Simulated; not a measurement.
# PRhNb, PBE: a self-consistent calculation at fixed positions

Program: an electronic-structure code (development build), plane waves with its own PAW datasets. The cell is a known structure type with other elements put in, then strained and with its atoms displaced. It was generated, and needn't be a real material.

## Input

Lengths are in Å, energies in eV and positions fractional. Keys for the starting density, mixing and convergence are left out.

```yaml
crystal:
  lattice:
    - [-0.007459, 2.86108, 2.868229]
    - [2.865569, -0.009706, 2.870475]
    - [2.85878, 2.856537, -0.002916]
  atoms:
    - { symbol: P, position: [0.986092, 0.997662, 0.013293] }
    - { symbol: Rh, position: [0.232392, 0.249883, 0.272769] }
    - { symbol: Nb, position: [0.471839, 0.488796, 0.536672] }
kpoints:
  mp_grid: { grid: [5, 5, 5], shift: [0.0, 0.5, 0.5] }
magnetization:
  spin_polarized: false
scf:
  occupations: { method: fermi_dirac, width: 0.1056 }
  lower_state_search: "off"
hamiltonian:
  pseudopotentials: { kind: paw }
  xc: pbe
basis:
  ecutwfc: 420
```

## Result

- Free energy: -11712.0320 eV per cell, -3904.0107 eV per atom (its zero depends on the PAW datasets)
- Energy extrapolated to zero smearing: -11711.9786 eV per cell
- Valence electrons: 35
- k-points at the start of the run: 63
- Spin: not polarised

Electrons near each atom are the smooth valence density's integral over a sphere (radii in Å: P 1.39, Rh 1.40, Nb 1.40). The spheres may overlap, only waves up to 11 Å⁻¹ are summed, and the values aren't ionic charges.

| Atom | Electrons |
|---|---|
| P 1 | 4.88 |
| Rh 2 | 16.98 |
| Nb 3 | 11.68 |

Long-wave Fourier components of the smooth valence density, as its integral over the cell times exp(-iG·r), in electrons:

| h k l | d, Å | Re | Im |
|---|---|---|---|
| 0 1 0 | 3.317 | -5.37 | -12.1 |
| 1 0 0 | 3.314 | -4.01 | -12.7 |
| 0 0 1 | 3.307 | -6.84 | -9.91 |
| 1 1 1 | 3.303 | -5.01 | 11.5 |
| 1 1 0 | 2.871 | -2.39 | 0.60 |
| 0 1 1 | 2.866 | -2.24 | 0.32 |
| 1 0 1 | 2.864 | -2.26 | -0.01 |
| 1 -1 0 | 2.031 | 10.9 | 1.18 |
| 0 1 -1 | 2.029 | 10.7 | 2.14 |
| 1 0 -1 | 2.029 | 10.4 | 3.27 |
| 1 2 1 | 2.028 | 10.9 | 0.13 |
| 2 1 1 | 2.026 | 10.8 | 1.30 |
| 1 1 2 | 2.021 | 10.7 | -2.00 |
| 1 2 0 | 1.732 | -3.16 | 4.20 |

This state isn't known to be the ground state.
